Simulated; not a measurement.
# K2S8Ce2Si2, PBE: a self-consistent calculation at fixed positions

Program: an electronic-structure code (development build), plane waves with its own PAW datasets. The cell is disordered. It was generated, and needn't be a real material.

## Input

Lengths are in Å, energies in eV and positions fractional. Keys for the starting density, mixing and convergence are left out.

```yaml
crystal:
  lattice:
    - [7.821584, 0.195608, -0.251857]
    - [1.79323, 6.622641, -0.711619]
    - [0.203197, 0.426317, 6.939868]
  atoms:
    - { symbol: K, position: [0.819647, 0.606528, 0.685495] }
    - { symbol: K, position: [0.766738, 0.460059, 0.181373] }
    - { symbol: S, position: [0.088989, 0.728886, 0.956356] }
    - { symbol: S, position: [0.519802, 0.018186, 0.674148] }
    - { symbol: S, position: [0.804584, 0.057511, 0.395215] }
    - { symbol: S, position: [0.533872, 0.840985, 0.983279] }
    - { symbol: Ce, position: [0.173077, 0.715804, 0.396104] }
    - { symbol: Ce, position: [0.365364, 0.307198, 0.02496] }
    - { symbol: Si, position: [0.090137, 0.076629, 0.127033] }
    - { symbol: Si, position: [0.503954, 0.329529, 0.460852] }
    - { symbol: S, position: [0.430455, 0.603965, 0.733928] }
    - { symbol: S, position: [0.179907, 0.267976, 0.626692] }
    - { symbol: S, position: [0.512586, 0.969684, 0.321874] }
    - { symbol: S, position: [0.245944, 0.955237, 0.811031] }
kpoints:
  mp_grid: { grid: [3, 3, 3], shift: [0.0, 0.0, 0.0] }
magnetization:
  spin_polarized: false
scf:
  occupations: { method: fermi_dirac }
  lower_state_search: "off"
hamiltonian:
  pseudopotentials: { kind: paw }
  xc: pbe
basis:
  ecutwfc: 420
```

## Result

- Free energy: -24715.9758 eV per cell, -1765.4268 eV per atom (its zero depends on the PAW datasets)
- Energy extrapolated to zero smearing: -24715.6259 eV per cell
- Valence electrons: 98
- k-points at the start of the run: 14
- Spin: not polarised

Electrons near each atom are the smooth valence density's integral over a sphere (radii in Å: K 1.40, S 1.32, Ce 1.40, Si 1.40). The spheres may overlap, only waves up to 11 Å⁻¹ are summed, and the values aren't ionic charges.

| Atom | Electrons |
|---|---|
| K 1 | 7.87 |
| K 2 | 7.87 |
| S 3 | 5.19 |
| S 4 | 5.25 |
| S 5 | 5.14 |
| S 6 | 5.26 |
| Ce 7 | 9.23 |
| Ce 8 | 9.24 |
| Si 9 | 2.95 |
| Si 10 | 3.00 |
| S 11 | 5.28 |
| S 12 | 5.15 |
| S 13 | 5.17 |
| S 14 | 5.27 |

Long-wave Fourier components of the smooth valence density, as its integral over the cell times exp(-iG·r), in electrons:

| h k l | d, Å | Re | Im |
|---|---|---|---|
| 1 0 0 | 7.498 | -9.99 | -10.8 |
| 0 0 1 | 6.951 | 0.40 | 2.05 |
| 0 1 0 | 6.603 | -0.37 | 6.39 |
| 1 1 0 | 5.860 | -6.28 | 1.15 |
| 1 0 1 | 5.122 | 2.00 | -7.84 |
| 1 0 -1 | 5.074 | -10.0 | -1.44 |
| 0 1 -1 | 4.880 | 2.70 | -0.78 |
| 0 1 1 | 4.700 | -7.60 | -3.30 |
| 1 1 -1 | 4.539 | -7.88 | 5.02 |
| 1 1 1 | 4.424 | 2.43 | -13.7 |
| 1 -1 0 | 4.372 | -5.18 | -10.7 |
| 2 1 0 | 3.756 | 18.7 | -6.22 |
| 1 -1 1 | 3.752 | 6.86 | 1.55 |
| 2 0 0 | 3.749 | -6.11 | 1.29 |

This state isn't known to be the ground state.
